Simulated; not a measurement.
# Fe4Cr3MoP4, a composed functional: a self-consistent calculation at fixed positions

Program: an electronic-structure code (development build), plane waves with its own PAW datasets. The cell is a crystal's, with a point defect. It was generated, and needn't be a real material.

## Input

Lengths are in Å, energies in eV and positions fractional. Keys for the starting density, mixing and convergence are left out.

```yaml
crystal:
  lattice:
    - [5.928516, 0.00416, -0.000173]
    - [0.002545, 3.625374, -0.00443]
    - [-0.000197, -0.008264, 6.773655]
  atoms:
    - { symbol: Fe, position: [0.146379, 0.260864, 0.564288] }
    - { symbol: Fe, position: [0.343768, 0.746561, 0.061722] }
    - { symbol: Fe, position: [0.649748, 0.248453, 0.940936] }
    - { symbol: Fe, position: [0.85861, 0.75005, 0.439489] }
    - { symbol: Cr, position: [0.032643, 0.247814, 0.170638] }
    - { symbol: Mo, position: [0.465518, 0.760421, 0.667788] }
    - { symbol: Cr, position: [0.517984, 0.277349, 0.330774] }
    - { symbol: Cr, position: [0.977812, 0.76157, 0.827828] }
    - { symbol: P, position: [0.75911, 0.245553, 0.628503] }
    - { symbol: P, position: [0.725965, 0.747785, 0.123464] }
    - { symbol: P, position: [0.274371, 0.268422, 0.875531] }
    - { symbol: P, position: [0.242623, 0.738043, 0.37839] }
kpoints:
  mp_grid: { grid: [3, 5, 3], shift: [0.0, 0.0, 0.0] }
magnetization:
  spin_polarized: false
scf:
  occupations: { method: fermi_dirac }
  lower_state_search: "off"
hamiltonian:
  pseudopotentials: { kind: paw }
  xc: { exchange: { slater: 0.27, pbe: 0.73 }, correlation: pbesol }
total_charge: 2
basis:
  ecutwfc: 420
```

## Result

- Free energy: -35870.6967 eV per cell, -2989.2247 eV per atom (its zero depends on the PAW datasets)
- Energy extrapolated to zero smearing: -35870.4379 eV per cell
- Valence electrons: 138
- k-points at the start of the run: 23
- Spin: not polarised

Electrons near each atom are the smooth valence density's integral over a sphere (radii in Å: Fe 1.40, Cr 1.40, Mo 1.40, P 1.39). The spheres may overlap, only waves up to 11 Å⁻¹ are summed, and the values aren't ionic charges.

| Atom | Electrons |
|---|---|
| Fe 1 | 16.31 |
| Fe 2 | 16.33 |
| Fe 3 | 16.35 |
| Fe 4 | 16.17 |
| Cr 5 | 13.25 |
| Mo 6 | 12.70 |
| Cr 7 | 13.39 |
| Cr 8 | 13.29 |
| P 9 | 5.18 |
| P 10 | 5.07 |
| P 11 | 5.29 |
| P 12 | 5.30 |

Long-wave Fourier components of the smooth valence density, as its integral over the cell times exp(-iG·r), in electrons:

| h k l | d, Å | Re | Im |
|---|---|---|---|
| 0 0 1 | 6.774 | 0.02 | -0.20 |
| 1 0 0 | 5.928 | 1.18 | -2.57 |
| 1 0 -1 | 4.461 | -9.08 | -1.12 |
| 1 0 1 | 4.461 | -10.2 | 1.44 |
| 0 1 0 | 3.625 | -1.77 | -1.19 |
| 0 0 2 | 3.387 | 14.4 | 0.37 |
| 0 1 -1 | 3.200 | 10.5 | -2.01 |
| 0 1 1 | 3.193 | -7.62 | 2.55 |
| 1 1 0 | 3.095 | 1.95 | 3.51 |
| 1 -1 0 | 3.091 | 1.21 | -1.25 |
| 2 0 0 | 2.964 | 13.4 | -0.13 |
| 1 0 -2 | 2.941 | 22.7 | 2.29 |
| 1 0 2 | 2.941 | -24.6 | -1.06 |
| 1 1 -1 | 2.817 | 28.1 | 0.09 |

This state isn't known to be the ground state.
